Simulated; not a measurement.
# HfLi2F6, PBE: a self-consistent calculation at fixed positions

Program: an electronic-structure code (development build), plane waves with its own PAW datasets. The cell is strained, with displaced atoms. It was generated, and needn't be a real material.

## Input

Lengths are in Å, energies in eV and positions fractional. Keys for the starting density, mixing and convergence are left out.

```yaml
crystal:
  lattice:
    - [2.5248, 4.307553, -0.024652]
    - [-2.507898, 4.297795, -0.073208]
    - [0.045336, -0.052753, 4.765574]
  atoms:
    - { symbol: Hf, position: [0.986509, 0.002119, 0.988963] }
    - { symbol: Li, position: [0.329731, 0.34422, 0.507042] }
    - { symbol: Li, position: [0.674354, 0.654866, 0.505821] }
    - { symbol: F, position: [0.024734, 0.329849, 0.258345] }
    - { symbol: F, position: [0.676081, 0.995775, 0.276905] }
    - { symbol: F, position: [0.315984, 0.679284, 0.262394] }
    - { symbol: F, position: [0.679119, 0.319125, 0.711061] }
    - { symbol: F, position: [0.334185, 0.99491, 0.742116] }
    - { symbol: F, position: [0.00221, 0.668187, 0.749894] }
kpoints:
  mp_grid: { grid: [4, 4, 4], shift: [0.0, 0.5, 0.5] }
magnetization:
  spin_polarized: false
scf:
  occupations: { method: fermi_dirac }
  lower_state_search: "off"
hamiltonian:
  pseudopotentials: { kind: paw }
  xc: pbe
basis:
  ecutwfc: 420
```

## Result

- Free energy: -20994.8483 eV per cell, -2332.7609 eV per atom (its zero depends on the PAW datasets)
- Energy extrapolated to zero smearing: -20994.8483 eV per cell
- Valence electrons: 74
- k-points at the start of the run: 32
- Spin: not polarised

Electrons near each atom are the smooth valence density's integral over a sphere (radii in Å: Hf 1.40, Li 1.40, F 0.96). The spheres may overlap, only waves up to 11 Å⁻¹ are summed, and the values aren't ionic charges.

| Atom | Electrons |
|---|---|
| Hf 1 | 24.10 |
| Li 2 | 3.58 |
| Li 3 | 3.42 |
| F 4 | 6.73 |
| F 5 | 6.73 |
| F 6 | 6.72 |
| F 7 | 6.75 |
| F 8 | 6.73 |
| F 9 | 6.77 |

Long-wave Fourier components of the smooth valence density, as its integral over the cell times exp(-iG·r), in electrons:

| h k l | d, Å | Re | Im |
|---|---|---|---|
| 0 0 1 | 4.764 | 12.9 | 1.49 |
| 1 0 0 | 4.352 | 19.8 | 0.77 |
| 0 1 0 | 4.336 | 19.3 | 0.02 |
| 1 1 0 | 4.302 | 18.2 | 2.27 |
| 0 1 -1 | 3.252 | 19.6 | -0.44 |
| 1 1 -1 | 3.229 | 18.1 | -0.85 |
| 1 0 1 | 3.221 | 19.5 | 0.85 |
| 1 0 -1 | 3.205 | 21.8 | -0.70 |
| 0 1 1 | 3.163 | 19.7 | 2.14 |
| 1 1 1 | 3.158 | 18.8 | 2.57 |
| 1 -1 0 | 2.516 | 3.39 | 2.05 |
| 2 1 0 | 2.496 | 3.18 | 3.31 |
| 1 2 0 | 2.487 | 5.08 | 0.96 |
| 0 0 2 | 2.382 | -9.75 | 1.85 |

This state isn't known to be the ground state.
